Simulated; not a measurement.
# Mn3ZnN, PBE: a self-consistent calculation at fixed positions

Program: an electronic-structure code (development build), plane waves with its own PAW datasets. The cell matches entry 1009051 of the Crystallography Open Database, at 1.031 times its volume per atom.

## Input

Lengths are in Å, energies in eV and positions fractional. Keys for the starting density, mixing and convergence are left out.

```yaml
crystal:
  lattice:
    - [3.941473, 0.0, 0.0]
    - [0.0, 3.941473, 0.0]
    - [0.0, 0.0, 3.941473]
  atoms:
    - { symbol: Mn, position: [0.0, 0.5, 0.5] }
    - { symbol: Mn, position: [0.5, 0.0, 0.5] }
    - { symbol: Mn, position: [0.5, 0.5, 0.0] }
    - { symbol: Zn, position: [0.0, 0.0, 0.0] }
    - { symbol: "N", position: [0.5, 0.5, 0.5] }
kpoints:
  mp_grid: { grid: [5, 5, 5], shift: [0.0, 0.0, 0.0] }
magnetization:
  spin_polarized: false
scf:
  occupations: { method: methfessel_paxton, width: 0.0593 }
  lower_state_search: "off"
hamiltonian:
  pseudopotentials: { kind: paw }
  xc: pbe
basis:
  ecutwfc: 420
```

## Result

- Free energy: -15399.2926 eV per cell, -3079.8585 eV per atom (its zero depends on the PAW datasets)
- Energy extrapolated to zero smearing: -15399.2910 eV per cell
- Valence electrons: 62
- k-points at the start of the run: 10
- Spin: not polarised

Electrons near each atom are the smooth valence density's integral over a sphere (radii in Å: Mn 1.40, Zn 1.40, N 1.02). The spheres may overlap, only waves up to 11 Å⁻¹ are summed, and the values aren't ionic charges.

| Atom | Electrons |
|---|---|
| Mn 1 | 14.81 |
| Mn 2 | 14.81 |
| Mn 3 | 14.81 |
| Zn 4 | 11.31 |
| N 5 | 5.10 |

Long-wave Fourier components of the smooth valence density, as its integral over the cell times exp(-iG·r), in electrons:

| h k l | d, Å | Re | Im |
|---|---|---|---|
| 0 0 1 | 3.942 | -6.23 | 0.00 |
| 0 1 0 | 3.942 | -6.23 | 0.00 |
| 1 0 0 | 3.942 | -6.23 | 0.00 |
| 0 1 1 | 2.787 | 1.26 | 0.00 |
| 0 1 -1 | 2.787 | 1.26 | 0.00 |
| 1 0 1 | 2.787 | 1.26 | 0.00 |
| 1 0 -1 | 2.787 | 1.26 | 0.00 |
| 1 1 0 | 2.787 | 1.26 | 0.00 |
| 1 -1 0 | 2.787 | 1.26 | 0.00 |
| 1 1 1 | 2.276 | 29.8 | 0.00 |
| 1 1 -1 | 2.276 | 29.8 | 0.00 |
| 1 -1 1 | 2.276 | 29.8 | 0.00 |
| 1 -1 -1 | 2.276 | 29.8 | 0.00 |
| 0 0 2 | 1.971 | 30.4 | 0.00 |

This state isn't known to be the ground state.
